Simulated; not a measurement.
# SnF2NH4, PBE: a self-consistent calculation at fixed positions

Program: an electronic-structure code (development build), plane waves with its own PAW datasets. The cell is a crystal's, with a point defect. It was generated, and needn't be a real material.

## Input

Lengths are in Å, energies in eV and positions fractional. Keys for the starting density, mixing and convergence are left out.

```yaml
crystal:
  lattice:
    - [-0.04256, 3.307137, 0.000532]
    - [5.40035, -1.72361, 0.007417]
    - [1.366491, -0.018679, -4.88775]
  atoms:
    - { symbol: Sn, position: [0.007755, 0.998673, 0.009765] }
    - { symbol: F, position: [0.878095, 0.757646, 0.734486] }
    - { symbol: F, position: [0.109925, 0.211631, 0.269264] }
    - { symbol: "N", position: [0.630352, 0.221618, 0.76631] }
    - { symbol: H, position: [0.62557, 0.238873, 0.555395] }
    - { symbol: H, position: [0.389257, 0.782306, 0.449959] }
    - { symbol: H, position: [0.705701, 0.394059, 0.783857] }
    - { symbol: H, position: [0.293573, 0.592776, 0.216613] }
kpoints:
  mp_grid: { grid: [6, 4, 4], shift: [0.0, 0.5, 0.5] }
magnetization:
  spin_polarized: false
scf:
  occupations: { method: gaussian, width: 0.0182 }
hamiltonian:
  pseudopotentials: { kind: paw }
  xc: pbe
basis:
  ecutwfc: 420
```

## Result

- Free energy: -8085.3179 eV per cell, -1010.6647 eV per atom (its zero depends on the PAW datasets)
- Energy extrapolated to zero smearing: -8085.3178 eV per cell
- Valence electrons: 37
- k-points at the start of the run: 48
- Spin: not polarised

Electrons near each atom are the smooth valence density's integral over a sphere (radii in Å: Sn 1.40, F 0.96, N 1.02, H 0.66). The spheres may overlap, only waves up to 11 Å⁻¹ are summed, and the values aren't ionic charges.

| Atom | Electrons |
|---|---|
| Sn 1 | 12.35 |
| F 2 | 6.64 |
| F 3 | 6.69 |
| N 4 | 5.33 |
| H 5 | 0.88 |
| H 6 | 0.41 |
| H 7 | 1.08 |
| H 8 | 0.43 |

Long-wave Fourier components of the smooth valence density, as its integral over the cell times exp(-iG·r), in electrons:

| h k l | d, Å | Re | Im |
|---|---|---|---|
| 0 1 0 | 5.181 | 12.7 | -4.05 |
| 0 0 1 | 4.890 | 8.73 | 3.71 |
| 0 1 1 | 4.155 | 2.75 | -1.25 |
| 1 -1 0 | 3.173 | 12.7 | -2.93 |
| 0 1 -1 | 3.159 | 14.2 | 0.74 |
| 1 0 0 | 3.127 | 13.1 | 2.53 |
| 1 -1 -1 | 2.768 | -2.56 | 2.95 |
| 1 0 1 | 2.736 | -3.43 | -2.96 |
| 0 2 1 | 2.595 | 6.20 | -3.70 |
| 0 2 0 | 2.591 | -5.89 | -2.68 |
| 1 -1 1 | 2.567 | 15.5 | -3.98 |
| 1 0 -1 | 2.543 | 16.3 | 2.63 |
| 0 1 2 | 2.482 | 7.98 | 2.19 |
| 0 0 2 | 2.445 | -5.75 | -0.01 |

This state isn't known to be the ground state.
